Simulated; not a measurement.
# ThPb3, PBE: a self-consistent calculation at fixed positions

Program: an electronic-structure code (development build), plane waves with its own PAW datasets. The cell is a known structure type with other elements put in, then strained and with its atoms displaced. It was generated, and needn't be a real material.

## Input

Lengths are in Å, energies in eV and positions fractional. Keys for the starting density, mixing and convergence are left out.

```yaml
crystal:
  lattice:
    - [5.099982, -0.088584, 0.005479]
    - [-0.088584, 4.710463, -0.113011]
    - [0.005479, -0.113011, 4.870213]
  atoms:
    - { symbol: Th, position: [0.982745, 0.953583, 0.014619] }
    - { symbol: Pb, position: [0.006226, 0.577518, 0.515489] }
    - { symbol: Pb, position: [0.490684, 0.038834, 0.466351] }
    - { symbol: Pb, position: [0.487821, 0.436376, 0.968793] }
kpoints:
  mp_grid: { grid: [4, 4, 4], shift: [0.5, 0.0, 0.5] }
magnetization:
  spin_polarized: false
scf:
  occupations: { method: fermi_dirac }
  lower_state_search: "off"
hamiltonian:
  pseudopotentials: { kind: paw }
  xc: pbe
basis:
  ecutwfc: 420
```

## Result

- Free energy: -48952.9008 eV per cell, -12238.2252 eV per atom (its zero depends on the PAW datasets)
- Energy extrapolated to zero smearing: -48952.8401 eV per cell
- Valence electrons: 54
- k-points at the start of the run: 32
- Spin: not polarised

Electrons near each atom are the smooth valence density's integral over a sphere (radii in Å: Th 1.40, Pb 1.40). The spheres may overlap, only waves up to 11 Å⁻¹ are summed, and the values aren't ionic charges.

| Atom | Electrons |
|---|---|
| Th 1 | 8.57 |
| Pb 2 | 12.17 |
| Pb 3 | 12.10 |
| Pb 4 | 12.11 |

Long-wave Fourier components of the smooth valence density, as its integral over the cell times exp(-iG·r), in electrons:

| h k l | d, Å | Re | Im |
|---|---|---|---|
| 1 0 0 | 5.097 | -3.18 | -1.06 |
| 0 0 1 | 4.866 | -3.21 | 0.18 |
| 0 1 0 | 4.704 | -1.92 | 0.41 |
| 1 0 1 | 3.521 | -3.62 | 1.23 |
| 1 -1 0 | 3.521 | -2.98 | -10.1 |
| 1 0 -1 | 3.518 | -3.84 | 0.20 |
| 0 1 -1 | 3.465 | -3.69 | 0.65 |
| 1 1 0 | 3.397 | -3.80 | 11.5 |
| 0 1 1 | 3.305 | -3.85 | -7.98 |
| 1 -1 1 | 2.902 | 23.6 | 4.13 |
| 1 1 -1 | 2.830 | 22.5 | -2.11 |
| 1 -1 -1 | 2.805 | 22.1 | 0.47 |
| 1 1 1 | 2.743 | 20.4 | 1.37 |
| 2 0 0 | 2.549 | 20.9 | 1.72 |

This state isn't known to be the ground state.
